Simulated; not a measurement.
# O3SrZr, a composed functional: a self-consistent calculation at fixed positions

Program: an electronic-structure code (development build), plane waves with its own PAW datasets. The cell is a known structure type with other elements put in, at an estimated volume. It was generated, and needn't be a real material.

## Input

Lengths are in Å, energies in eV and positions fractional. Keys for the starting density, mixing and convergence are left out.

```yaml
crystal:
  lattice:
    - [4.04924, 0.0, 0.0]
    - [0.0, 4.04924, 0.0]
    - [0.0, 0.0, 4.04924]
  atoms:
    - { symbol: O, position: [0.0, 0.5, 0.5] }
    - { symbol: O, position: [0.5, 0.0, 0.5] }
    - { symbol: O, position: [0.5, 0.5, 0.0] }
    - { symbol: Sr, position: [0.0, 0.0, 0.0] }
    - { symbol: Zr, position: [0.5, 0.5, 0.5] }
kpoints:
  mp_grid: { grid: [5, 5, 5], shift: [0.5, 0.5, 0.5] }
magnetization:
  spin_polarized: false
scf:
  occupations: { method: gaussian, width: 0.0175 }
  lower_state_search: "off"
hamiltonian:
  pseudopotentials: { kind: paw }
  xc: { exchange: r2scan, correlation: pbe }
basis:
  ecutwfc: 500
```

## Result

- Free energy: -9465.0054 eV per cell, -1893.0011 eV per atom (its zero depends on the PAW datasets)
- Energy extrapolated to zero smearing: -9465.0054 eV per cell
- Valence electrons: 40
- k-points at the start of the run: 10
- Spin: not polarised

Electrons near each atom are the smooth valence density's integral over a sphere (radii in Å: O 0.95, Sr 1.40, Zr 1.40). The spheres may overlap, only waves up to 11 Å⁻¹ are summed, and the values aren't ionic charges.

| Atom | Electrons |
|---|---|
| O 1 | 5.85 |
| O 2 | 5.85 |
| O 3 | 5.85 |
| Sr 4 | 7.98 |
| Zr 5 | 10.83 |

Long-wave Fourier components of the smooth valence density, as its integral over the cell times exp(-iG·r), in electrons:

| h k l | d, Å | Re | Im |
|---|---|---|---|
| 0 0 1 | 4.049 | -6.84 | 0.00 |
| 0 1 0 | 4.049 | -6.84 | 0.00 |
| 1 0 0 | 4.049 | -6.84 | 0.00 |
| 0 1 1 | 2.863 | 5.47 | 0.00 |
| 0 1 -1 | 2.863 | 5.47 | 0.00 |
| 1 0 1 | 2.863 | 5.47 | 0.00 |
| 1 0 -1 | 2.863 | 5.47 | 0.00 |
| 1 1 0 | 2.863 | 5.47 | 0.00 |
| 1 -1 0 | 2.863 | 5.47 | 0.00 |
| 1 1 1 | 2.338 | 10.2 | 0.00 |
| 1 1 -1 | 2.338 | 10.2 | 0.00 |
| 1 -1 1 | 2.338 | 10.2 | 0.00 |
| 1 -1 -1 | 2.338 | 10.2 | 0.00 |
| 0 0 2 | 2.025 | 15.1 | 0.00 |

This state isn't known to be the ground state.
